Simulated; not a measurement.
# SrZrO3, a composed functional: a self-consistent calculation at fixed positions

Program: an electronic-structure code (development build), plane waves with its own PAW datasets. The cell is a known structure type with other elements put in, at an estimated volume. It was generated, and needn't be a real material.

## Input

Lengths are in Å, energies in eV and positions fractional. Keys for the starting density, mixing and convergence are left out.

```yaml
crystal:
  lattice:
    - [4.123546, 0.0, 0.0]
    - [0.0, 4.123546, 0.0]
    - [0.0, 0.0, 4.123546]
  atoms:
    - { symbol: Sr, position: [0.0, 0.0, 0.0] }
    - { symbol: Zr, position: [0.5, 0.5, 0.5] }
    - { symbol: O, position: [0.5, 0.5, 0.0] }
    - { symbol: O, position: [0.0, 0.5, 0.5] }
    - { symbol: O, position: [0.5, 0.0, 0.5] }
kpoints:
  mp_grid: { grid: [3, 3, 3], shift: [0, 0, 0] }
magnetization:
  spin_polarized: false
scf:
  occupations: { method: gaussian, width: 0.0722 }
hamiltonian:
  pseudopotentials: { kind: paw }
  xc:
    exchange: pbe
    correlation: pbe
    exx: { coeff: 0.233, omega: 0.299 }
basis:
  ecutwfc: 420
```

## Result

The hybrid ran on the mesh above. Its free energy and density were then corrected to a 5×5×5 mesh, by adding the change that a PBE run showed between the two meshes.

- Free energy: -9443.2741 eV per cell, -1888.6548 eV per atom (its zero depends on the PAW datasets)
- Valence electrons: 40
- k-points at the start of the run: 4
- Spin: not polarised

Electrons near each atom are the smooth valence density's integral over a sphere (radii in Å: Sr 1.40, Zr 1.40, O 0.95). The spheres may overlap, only waves up to 11 Å⁻¹ are summed, and the values aren't ionic charges.

| Atom | Electrons |
|---|---|
| Sr 1 | 7.95 |
| Zr 2 | 10.59 |
| O 3 | 5.79 |
| O 4 | 5.79 |
| O 5 | 5.79 |

Long-wave Fourier components of the smooth valence density, as its integral over the cell times exp(-iG·r), in electrons:

| h k l | d, Å | Re | Im |
|---|---|---|---|
| 0 0 1 | 4.123 | -6.86 | 0.00 |
| 0 1 0 | 4.123 | -6.86 | 0.00 |
| 1 0 0 | 4.123 | -6.86 | 0.00 |
| 0 1 1 | 2.916 | 5.61 | 0.00 |
| 0 1 -1 | 2.916 | 5.61 | 0.00 |
| 1 0 1 | 2.916 | 5.61 | 0.00 |
| 1 0 -1 | 2.916 | 5.61 | 0.00 |
| 1 1 0 | 2.916 | 5.61 | 0.00 |
| 1 -1 0 | 2.916 | 5.61 | 0.00 |
| 1 1 1 | 2.381 | 10.4 | 0.00 |
| 1 1 -1 | 2.381 | 10.4 | 0.00 |
| 1 -1 1 | 2.381 | 10.4 | 0.00 |
| 1 -1 -1 | 2.381 | 10.4 | 0.00 |
| 0 0 2 | 2.062 | 15.5 | 0.00 |

This state isn't known to be the ground state.
